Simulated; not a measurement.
# S4Ge3Hg, a composed functional: a self-consistent calculation at fixed positions

Program: an electronic-structure code (development build), plane waves with its own PAW datasets. The cell is a crystal's, with a point defect. It was generated, and needn't be a real material.

## Input

Lengths are in Å, energies in eV and positions fractional. Keys for the starting density, mixing and convergence are left out.

```yaml
crystal:
  lattice:
    - [0.158978, 5.60959, 0.053288]
    - [5.57423, 0.158978, -0.105876]
    - [2.968309, 2.833094, -5.454205]
  atoms:
    - { symbol: S, position: [0.406985, 0.409883, 0.741756] }
    - { symbol: Ge, position: [0.564471, 0.085213, 0.28584] }
    - { symbol: S, position: [0.854665, 0.842919, 0.756206] }
    - { symbol: S, position: [0.134759, 0.568031, 0.284644] }
    - { symbol: Ge, position: [0.488237, 0.483252, 0.046447] }
    - { symbol: Hg, position: [0.010254, 0.989075, 0.978265] }
    - { symbol: Ge, position: [0.749782, 0.287029, 0.48403] }
    - { symbol: S, position: [0.275755, 0.719405, 0.489416] }
kpoints:
  mp_grid: { grid: [4, 4, 4], shift: [0.5, 0.5, 0.0] }
magnetization:
  spin_polarized: false
scf:
  occupations: { method: methfessel_paxton, width: 0.0984 }
  lower_state_search: "off"
hamiltonian:
  pseudopotentials: { kind: paw }
  xc: { exchange: { rpw86: 0.87, slater: 0.13 }, correlation: pbe }
basis:
  ecutwfc: 420
```

## Result

- Free energy: -30384.0677 eV per cell, -3798.0085 eV per atom (its zero depends on the PAW datasets)
- Energy extrapolated to zero smearing: -30384.0678 eV per cell
- Valence electrons: 86
- k-points at the start of the run: 32
- Spin: not polarised

Electrons near each atom are the smooth valence density's integral over a sphere (radii in Å: S 1.32, Ge 1.40, Hg 1.40). The spheres may overlap, only waves up to 11 Å⁻¹ are summed, and the values aren't ionic charges.

| Atom | Electrons |
|---|---|
| S 1 | 5.44 |
| Ge 2 | 13.32 |
| S 3 | 5.34 |
| S 4 | 5.60 |
| Ge 5 | 13.29 |
| Hg 6 | 18.61 |
| Ge 7 | 13.04 |
| S 8 | 5.58 |

Long-wave Fourier components of the smooth valence density, as its integral over the cell times exp(-iG·r), in electrons:

| h k l | d, Å | Re | Im |
|---|---|---|---|
| 0 0 1 | 5.424 | 8.08 | -9.93 |
| 0 1 1 | 5.030 | 0.58 | 6.95 |
| 1 0 0 | 5.020 | -5.05 | 8.14 |
| 1 0 1 | 4.936 | 8.95 | 3.14 |
| 0 1 0 | 4.875 | 6.17 | -10.3 |
| 1 1 1 | 4.066 | 18.2 | 6.92 |
| 1 -1 0 | 3.839 | 4.65 | -3.68 |
| 1 1 2 | 3.274 | 36.3 | -18.8 |
| 1 1 0 | 3.233 | 29.2 | 16.1 |
| 1 -1 -1 | 3.196 | 37.4 | -18.6 |
| 0 1 2 | 3.087 | -0.98 | 7.16 |
| 1 -1 1 | 3.075 | 36.5 | 16.8 |
| 1 0 -1 | 3.067 | 3.71 | -19.8 |
| 1 0 2 | 3.010 | 7.67 | 9.01 |

This state isn't known to be the ground state.
